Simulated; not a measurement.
# ScN, r2SCAN: a self-consistent calculation at fixed positions

Program: an electronic-structure code (development build), plane waves with its own PAW datasets. The cell is a crystal's, with a point defect. It was generated, and needn't be a real material.

## Input

Lengths are in Å, energies in eV and positions fractional. Keys for the starting density, mixing and convergence are left out.

```yaml
crystal:
  lattice:
    - [3.292892, 0.01771, -0.024088]
    - [-1.631109, 2.831811, 0.012969]
    - [-0.025516, 0.001132, 3.541962]
  atoms:
    - { symbol: Sc, position: [0.047336, 0.01517, 0.026802] }
    - { symbol: "N", position: [0.639551, 0.324044, 0.511557] }
kpoints:
  mp_grid: { grid: [6, 6, 5], shift: [0.0, 0.0, 0.0] }
magnetization:
  spin_polarized: false
scf:
  occupations: { method: fermi_dirac }
  lower_state_search: "off"
hamiltonian:
  pseudopotentials: { kind: paw }
  xc: r2scan
basis:
  ecutwfc: 500
```

## Result

- Free energy: -2526.4838 eV per cell, -1263.2419 eV per atom (its zero depends on the PAW datasets)
- Energy extrapolated to zero smearing: -2526.4778 eV per cell
- Valence electrons: 16
- k-points at the start of the run: 92
- Spin: not polarised

Electrons near each atom are the smooth valence density's integral over a sphere (radii in Å: Sc 1.40, N 1.02). The spheres may overlap, only waves up to 11 Å⁻¹ are summed, and the values aren't ionic charges.

| Atom | Electrons |
|---|---|
| Sc 1 | 9.26 |
| N 2 | 4.58 |

Long-wave Fourier components of the smooth valence density, as its integral over the cell times exp(-iG·r), in electrons:

| h k l | d, Å | Re | Im |
|---|---|---|---|
| 0 0 1 | 3.542 | 2.89 | -0.90 |
| 1 0 0 | 2.862 | 3.63 | 0.81 |
| 0 1 0 | 2.841 | 4.50 | -3.56 |
| 1 -1 0 | 2.835 | 4.56 | -4.27 |
| 1 0 -1 | 2.240 | 6.35 | -2.25 |
| 1 -1 -1 | 2.228 | 5.50 | 2.02 |
| 0 1 1 | 2.217 | 5.70 | 0.74 |
| 0 1 -1 | 2.215 | 5.57 | 2.44 |
| 1 0 1 | 2.213 | 5.55 | -3.88 |
| 1 -1 1 | 2.200 | 5.39 | 0.32 |
| 0 0 2 | 1.771 | 4.57 | -1.30 |
| 1 1 0 | 1.649 | 3.89 | -0.84 |
| 2 -1 0 | 1.646 | 3.74 | -1.06 |
| 1 -2 0 | 1.634 | 4.10 | -0.24 |

This state isn't known to be the ground state.
